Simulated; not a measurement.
# Sb4Yb4Pd4, PBE: a self-consistent calculation at fixed positions

Program: an electronic-structure code (development build), plane waves with its own PAW datasets. The cell is strained, with displaced atoms. It was generated, and needn't be a real material.

## Input

Lengths are in Å, energies in eV and positions fractional. Keys for the starting density, mixing and convergence are left out.

```yaml
crystal:
  lattice:
    - [6.999312, -0.011553, 0.017733]
    - [-0.007297, 4.516011, -0.061369]
    - [0.019194, -0.105169, 7.647965]
  atoms:
    - { symbol: Sb, position: [0.294101, 0.251287, 0.396596] }
    - { symbol: Sb, position: [0.210837, 0.769127, 0.906594] }
    - { symbol: Sb, position: [0.79082, 0.253717, 0.065699] }
    - { symbol: Sb, position: [0.706549, 0.735243, 0.609585] }
    - { symbol: Yb, position: [0.990075, 0.243792, 0.707973] }
    - { symbol: Yb, position: [0.499945, 0.77155, 0.19944] }
    - { symbol: Yb, position: [0.466296, 0.248729, 0.78365] }
    - { symbol: Yb, position: [0.009776, 0.764418, 0.27622] }
    - { symbol: Pd, position: [0.190329, 0.246425, 0.082254] }
    - { symbol: Pd, position: [0.334537, 0.7088, 0.586522] }
    - { symbol: Pd, position: [0.691332, 0.286652, 0.435398] }
    - { symbol: Pd, position: [0.823205, 0.786273, 0.914999] }
kpoints:
  mp_grid: { grid: [3, 4, 3], shift: [0.0, 0.5, 0.5] }
magnetization:
  spin_polarized: false
scf:
  occupations: { method: fermi_dirac }
  lower_state_search: "off"
hamiltonian:
  pseudopotentials: { kind: paw }
  xc: pbe
basis:
  ecutwfc: 420
```

## Result

- Free energy: -109018.3535 eV per cell, -9084.8628 eV per atom (its zero depends on the PAW datasets)
- Energy extrapolated to zero smearing: -109018.1034 eV per cell
- Valence electrons: 228
- k-points at the start of the run: 18
- Spin: not polarised

Electrons near each atom are the smooth valence density's integral over a sphere (radii in Å: Sb 1.40, Yb 1.40, Pd 1.40). The spheres may overlap, only waves up to 11 Å⁻¹ are summed, and the values aren't ionic charges.

| Atom | Electrons |
|---|---|
| Sb 1 | 13.45 |
| Sb 2 | 13.48 |
| Sb 3 | 13.44 |
| Sb 4 | 13.53 |
| Yb 5 | 22.16 |
| Yb 6 | 22.11 |
| Yb 7 | 22.21 |
| Yb 8 | 22.11 |
| Pd 9 | 17.62 |
| Pd 10 | 17.60 |
| Pd 11 | 17.49 |
| Pd 12 | 17.73 |

Long-wave Fourier components of the smooth valence density, as its integral over the cell times exp(-iG·r), in electrons:

| h k l | d, Å | Re | Im |
|---|---|---|---|
| 0 0 1 | 7.646 | 3.87 | 4.95 |
| 1 0 0 | 6.999 | -1.16 | -4.04 |
| 1 0 1 | 5.176 | 10.6 | -3.63 |
| 1 0 -1 | 5.150 | 16.8 | -0.85 |
| 0 1 0 | 4.515 | 1.88 | -0.93 |
| 0 1 -1 | 3.935 | -12.1 | 5.72 |
| 0 1 1 | 3.842 | 33.9 | 1.42 |
| 0 0 2 | 3.823 | -20.1 | -6.94 |
| 1 -1 0 | 3.799 | 6.94 | 1.52 |
| 1 1 0 | 3.788 | 2.31 | -1.21 |
| 2 0 0 | 3.500 | 1.63 | 11.8 |
| 1 -1 1 | 3.438 | 2.53 | 4.10 |
| 1 1 -1 | 3.422 | -10.8 | 1.71 |
| 1 -1 -1 | 3.368 | 11.9 | -3.79 |

This state isn't known to be the ground state.
